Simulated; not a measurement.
# RbClPb4, PBEsol: a self-consistent calculation at fixed positions

Program: an electronic-structure code (development build), plane waves with its own PAW datasets. The cell is a known structure type with other elements put in, at an estimated volume. It was generated, and needn't be a real material.

## Input

Lengths are in Å, energies in eV and positions fractional. Keys for the starting density, mixing and convergence are left out.

```yaml
crystal:
  lattice:
    - [0.0, 4.756521, 4.756521]
    - [4.756521, 0.0, 4.756521]
    - [4.756521, 4.756521, 0.0]
  atoms:
    - { symbol: Rb, position: [0.5, 0.5, 0.5] }
    - { symbol: Cl, position: [0.0, 0.0, 0.0] }
    - { symbol: Pb, position: [0.127, 0.127, 0.127] }
    - { symbol: Pb, position: [0.619, 0.127, 0.127] }
    - { symbol: Pb, position: [0.127, 0.127, 0.619] }
    - { symbol: Pb, position: [0.127, 0.619, 0.127] }
kpoints:
  mp_grid: { grid: [4, 4, 4], shift: [0.0, 0.0, 0.0] }
magnetization:
  spin_polarized: false
scf:
  occupations: { method: fermi_dirac }
  lower_state_search: "off"
hamiltonian:
  pseudopotentials: { kind: paw }
  xc: pbesol
basis:
  ecutwfc: 420
```

## Result

- Free energy: -51285.4110 eV per cell, -8547.5685 eV per atom (its zero depends on the PAW datasets)
- Energy extrapolated to zero smearing: -51285.2908 eV per cell
- Valence electrons: 72
- k-points at the start of the run: 8
- Spin: not polarised

Electrons near each atom are the smooth valence density's integral over a sphere (radii in Å: Rb 1.40, Cl 1.28, Pb 1.40). The spheres may overlap, only waves up to 11 Å⁻¹ are summed, and the values aren't ionic charges.

| Atom | Electrons |
|---|---|
| Rb 1 | 7.46 |
| Cl 2 | 7.62 |
| Pb 3 | 12.40 |
| Pb 4 | 12.40 |
| Pb 5 | 12.40 |
| Pb 6 | 12.40 |

Long-wave Fourier components of the smooth valence density, as its integral over the cell times exp(-iG·r), in electrons:

| h k l | d, Å | Re | Im |
|---|---|---|---|
| 0 0 1 | 5.492 | 14.1 | -16.5 |
| 0 1 0 | 5.492 | 14.1 | -16.5 |
| 1 0 0 | 5.492 | 14.1 | -16.5 |
| 1 1 1 | 5.492 | 14.1 | 16.5 |
| 0 1 1 | 4.756 | 10.3 | 0.00 |
| 1 0 1 | 4.756 | 10.3 | 0.00 |
| 1 1 0 | 4.756 | 10.3 | 0.00 |
| 0 1 -1 | 3.363 | 8.60 | 0.00 |
| 1 0 -1 | 3.363 | 8.60 | 0.00 |
| 1 1 2 | 3.363 | 8.60 | 0.00 |
| 1 2 1 | 3.363 | 8.60 | 0.00 |
| 1 -1 0 | 3.363 | 8.60 | 0.00 |
| 2 1 1 | 3.363 | 8.60 | 0.00 |
| 0 1 2 | 2.868 | -10.8 | -10.0 |

This state isn't known to be the ground state.
